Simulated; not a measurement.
# PrAu3, PBE: a self-consistent calculation at fixed positions

Program: an electronic-structure code (development build), plane waves with its own PAW datasets. The cell is a known structure type with other elements put in, then strained and with its atoms displaced. It was generated, and needn't be a real material.

## Input

Lengths are in Å, energies in eV and positions fractional. Keys for the starting density, mixing and convergence are left out.

```yaml
crystal:
  lattice:
    - [4.240018, -0.008159, 0.069348]
    - [-0.008159, 4.42774, -0.020804]
    - [0.069348, -0.020804, 4.436473]
  atoms:
    - { symbol: Pr, position: [0.967722, 0.944017, 0.056763] }
    - { symbol: Au, position: [0.036637, 0.42415, 0.450867] }
    - { symbol: Au, position: [0.423329, 0.013407, 0.454451] }
    - { symbol: Au, position: [0.459507, 0.49834, 0.019521] }
kpoints:
  mp_grid: { grid: [4, 4, 4], shift: [0.0, 0.0, 0.0] }
magnetization:
  spin_polarized: false
scf:
  occupations: { method: fermi_dirac }
  lower_state_search: "off"
hamiltonian:
  pseudopotentials: { kind: paw }
  xc: pbe
basis:
  ecutwfc: 420
```

## Result

- Free energy: -46382.1973 eV per cell, -11595.5493 eV per atom (its zero depends on the PAW datasets)
- Energy extrapolated to zero smearing: -46381.9588 eV per cell
- Valence electrons: 70
- k-points at the start of the run: 36
- Spin: not polarised

Electrons near each atom are the smooth valence density's integral over a sphere (radii in Å: Pr 1.40, Au 1.40). The spheres may overlap, only waves up to 11 Å⁻¹ are summed, and the values aren't ionic charges.

| Atom | Electrons |
|---|---|
| Pr 1 | 10.59 |
| Au 2 | 18.07 |
| Au 3 | 18.05 |
| Au 4 | 17.93 |

Long-wave Fourier components of the smooth valence density, as its integral over the cell times exp(-iG·r), in electrons:

| h k l | d, Å | Re | Im |
|---|---|---|---|
| 0 0 1 | 4.435 | -5.93 | -13.7 |
| 0 1 0 | 4.428 | -5.53 | -5.37 |
| 1 0 0 | 4.238 | -5.01 | -12.2 |
| 0 1 -1 | 3.148 | -6.90 | 8.80 |
| 0 1 1 | 3.119 | -9.41 | 7.41 |
| 1 0 1 | 3.114 | -9.52 | 4.86 |
| 1 -1 0 | 3.067 | -1.85 | 3.38 |
| 1 1 0 | 3.056 | -6.08 | -1.50 |
| 1 0 -1 | 3.016 | -4.70 | 7.00 |
| 1 -1 1 | 2.558 | 29.3 | 2.79 |
| 1 1 1 | 2.536 | 29.8 | 13.7 |
| 1 1 -1 | 2.497 | 30.7 | 7.41 |
| 1 -1 -1 | 2.488 | 27.3 | -1.23 |
| 0 0 2 | 2.217 | 24.0 | 5.22 |

This state isn't known to be the ground state.
